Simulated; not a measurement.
# Sc3Ru9Cl4Si2H8C2, r2SCAN: a self-consistent calculation at fixed positions

Program: an electronic-structure code (development build), plane waves with its own PAW datasets. The cell is a stack of two films. It was generated, and needn't be a real material.

## Input

Lengths are in Å, energies in eV and positions fractional. Keys for the starting density, mixing and convergence are left out.

```yaml
crystal:
  lattice:
    - [5.610835, -0.095289, 0.010681]
    - [-0.292941, -8.434074, -0.026132]
    - [0.019781, 0.030607, 10.442116]
  atoms:
    - { symbol: Sc, position: [0.776691, 0.11182, 0.358974] }
    - { symbol: Ru, position: [0.259199, 0.144745, 0.22863] }
    - { symbol: Ru, position: [0.750851, 0.213931, 0.099142] }
    - { symbol: Sc, position: [0.30153, 0.645307, 0.078204] }
    - { symbol: Sc, position: [0.770053, 0.737133, 0.249707] }
    - { symbol: Ru, position: [0.525541, 0.407919, 0.234988] }
    - { symbol: Ru, position: [0.765241, 0.500837, 0.037763] }
    - { symbol: Ru, position: [0.05661, 0.4025, 0.216172] }
    - { symbol: Ru, position: [0.53992, 0.983037, 0.097396] }
    - { symbol: Ru, position: [0.039218, 0.966419, 0.101519] }
    - { symbol: Ru, position: [0.271901, 0.882711, 0.302324] }
    - { symbol: Ru, position: [0.272491, 0.590156, 0.361377] }
    - { symbol: Cl, position: [0.063223, 0.792748, 0.618754] }
    - { symbol: Cl, position: [0.973442, 0.385614, 0.778678] }
    - { symbol: Cl, position: [0.651942, 0.018839, 0.523366] }
    - { symbol: Cl, position: [0.361798, 0.193102, 0.869994] }
    - { symbol: Si, position: [0.981879, 0.005637, 0.500379] }
    - { symbol: Si, position: [0.034647, 0.203598, 0.892448] }
    - { symbol: H, position: [0.128475, 0.146382, 0.534824] }
    - { symbol: H, position: [0.932403, 0.079818, 0.850826] }
    - { symbol: C, position: [0.564936, 0.734693, 0.861646] }
    - { symbol: C, position: [0.48828, 0.484397, 0.533064] }
    - { symbol: H, position: [0.443465, 0.621595, 0.832913] }
    - { symbol: H, position: [0.606375, 0.596583, 0.56604] }
    - { symbol: H, position: [0.492517, 0.825786, 0.799137] }
    - { symbol: H, position: [0.554906, 0.390489, 0.589689] }
    - { symbol: H, position: [0.693783, 0.70872, 0.845693] }
    - { symbol: H, position: [0.307354, 0.507466, 0.531982] }
kpoints:
  mp_grid: { grid: [3, 2, 2], shift: [0.0, 0.0, 0.0] }
magnetization:
  spin_polarized: false
scf:
  occupations: { method: cold, width: 0.0281 }
  lower_state_search: "off"
hamiltonian:
  pseudopotentials: { kind: paw }
  xc: r2scan
basis:
  ecutwfc: 500
```

## Result

- Free energy: -65665.5233 eV per cell, -2345.1973 eV per atom (its zero depends on the PAW datasets)
- Energy extrapolated to zero smearing: -65665.5251 eV per cell
- Valence electrons: 229
- k-points at the start of the run: 8
- Spin: not polarised

Electrons near each atom are the smooth valence density's integral over a sphere (radii in Å: Sc 1.40, Ru 1.40, Cl 1.28, Si 1.40, H 0.66, C 1.06). The spheres may overlap, only waves up to 11 Å⁻¹ are summed, and the values aren't ionic charges.

| Atom | Electrons |
|---|---|
| Sc 1 | 10.32 |
| Ru 2 | 15.44 |
| Ru 3 | 15.45 |
| Sc 4 | 9.36 |
| Sc 5 | 9.34 |
| Ru 6 | 15.20 |
| Ru 7 | 15.03 |
| Ru 8 | 15.21 |
| Ru 9 | 15.23 |
| Ru 10 | 15.20 |
| Ru 11 | 15.21 |
| Ru 12 | 15.12 |
| Cl 13 | 6.20 |
| Cl 14 | 6.37 |
| Cl 15 | 6.74 |
| Cl 16 | 6.48 |
| Si 17 | 4.60 |
| Si 18 | 4.80 |
| H 19 | 0.71 |
| H 20 | 0.89 |
| C 21 | 4.50 |
| C 22 | 4.25 |
| H 23 | 0.76 |
| H 24 | 0.75 |
| H 25 | 0.85 |
| H 26 | 0.89 |
| H 27 | 1.40 |
| H 28 | 0.97 |

Long-wave Fourier components of the smooth valence density, as its integral over the cell times exp(-iG·r), in electrons:

| h k l | d, Å | Re | Im |
|---|---|---|---|
| 0 0 1 | 10.442 | 37.2 | -97.8 |
| 0 1 0 | 8.438 | 5.64 | -12.3 |
| 0 1 -1 | 6.582 | 7.54 | -10.1 |
| 0 1 1 | 6.544 | -7.26 | -20.3 |
| 1 0 0 | 5.611 | -3.79 | -6.57 |
| 0 0 2 | 5.221 | -26.0 | -27.7 |
| 1 0 1 | 4.950 | -14.0 | 22.7 |
| 1 0 -1 | 4.935 | 14.0 | 11.7 |
| 1 -1 0 | 4.711 | -12.1 | 2.74 |
| 1 1 0 | 4.634 | 20.6 | -6.83 |
| 0 1 -2 | 4.452 | 15.4 | 18.9 |
| 0 1 2 | 4.428 | -0.40 | -0.67 |
| 1 -1 1 | 4.304 | -7.61 | -4.86 |
| 1 -1 -1 | 4.284 | -3.83 | -19.2 |

This state isn't known to be the ground state.
